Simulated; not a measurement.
# Ag2N2Mn6, r2SCAN +U: a self-consistent calculation at fixed positions

Program: an electronic-structure code (development build), plane waves with its own PAW datasets. The cell is a slab in vacuum. It was generated, and needn't be a real material.

## Input

Lengths are in Å, energies in eV and positions fractional. Keys for the starting density, mixing and convergence are left out.

```yaml
crystal:
  lattice:
    - [4.076975, 0.0, 0.0]
    - [0.019233, -4.049039, 0.0]
    - [0.0, 0.0, 23.26754258]
  atoms:
    - { symbol: Ag, position: [0.968466, 0.95514, 0.45538926] }
    - { symbol: Ag, position: [0.980527, 0.048846, 0.63105084] }
    - { symbol: "N", position: [0.529094, 0.503527, 0.36849448] }
    - { symbol: "N", position: [0.460746, 0.49125, 0.5472726] }
    - { symbol: Mn, position: [0.5012, 0.039379, 0.36765458], spin: 4.5 }
    - { symbol: Mn, position: [0.526964, 0.007143, 0.53310483], spin: 4.5 }
    - { symbol: Mn, position: [0.999037, 0.463733, 0.36531576], spin: 4.5 }
    - { symbol: Mn, position: [0.993722, 0.517631, 0.53654683], spin: 4.5 }
    - { symbol: Mn, position: [0.507417, 0.493163, 0.44459404], spin: 4.5 }
    - { symbol: Mn, position: [0.519246, 0.520001, 0.63468424], spin: 4.5 }
kpoints:
  mp_grid: { grid: [5, 5, 1], shift: [0.0, 0.5, 0.0] }
magnetization:
  spin_polarized: true
scf:
  occupations: { method: fermi_dirac }
hamiltonian:
  pseudopotentials: { kind: paw }
  xc: r2scan
  hubbard:
    projectors: all-electron-ortho-atomic
    sites: [{ species: Mn, l: d, u_eff: 6.31 }]
efield:
  axis: 3
  dipole_correction: true
basis:
  ecutwfc: 500
```

## Result

- Free energy: -39390.4750 eV per cell, -3939.0475 eV per atom (its zero depends on the PAW datasets)
- Energy extrapolated to zero smearing: -39390.4380 eV per cell
- Valence electrons: 138
- k-points at the start of the run: 13
- Spin: collinear
- Total spin moment of the cell: about 9.5 μB

Electrons near each atom are the smooth valence density's integral over a sphere (radii in Å: Ag 1.40, N 1.02, Mn 1.40). The spheres may overlap, only waves up to 11 Å⁻¹ are summed, and the values aren't ionic charges. The spin moments are the program's own, from other spheres that don't overlap.

| Atom | Electrons | Spin moment, μB |
|---|---|---|
| Ag 1 | 18.40 | 0.01 |
| Ag 2 | 18.09 | 0.02 |
| N 3 | 5.24 | -0.05 |
| N 4 | 5.07 | -0.05 |
| Mn 5 | 14.47 | -3.71 |
| Mn 6 | 14.38 | -3.92 |
| Mn 7 | 14.35 | 3.84 |
| Mn 8 | 14.43 | 3.82 |
| Mn 9 | 14.78 | 3.52 |
| Mn 10 | 13.91 | 4.11 |

Long-wave Fourier components of the smooth valence density, as its integral over the cell times exp(-iG·r), in electrons:

| h k l | d, Å | Re | Im |
|---|---|---|---|
| 0 0 1 | 23.267 | -112 | -3.19 |
| 0 0 2 | 11.634 | 50.5 | 5.06 |
| 0 0 3 | 7.756 | 7.80 | -4.95 |
| 0 0 4 | 5.817 | -31.6 | 3.07 |
| 0 0 5 | 4.654 | 17.1 | -0.25 |
| 1 0 0 | 4.077 | -1.95 | 9.26 |
| 0 1 0 | 4.049 | -3.17 | -4.38 |
| 1 0 1 | 4.016 | 0.37 | -3.53 |
| 1 0 -1 | 4.016 | 2.30 | -11.8 |
| 0 1 1 | 3.989 | 0.90 | 5.22 |
| 0 1 -1 | 3.989 | 2.96 | -1.78 |
| 0 0 6 | 3.878 | 13.5 | -2.68 |
| 1 0 2 | 3.848 | 1.06 | -1.38 |
| 1 0 -2 | 3.848 | -0.67 | 9.16 |

This state isn't known to be the ground state.
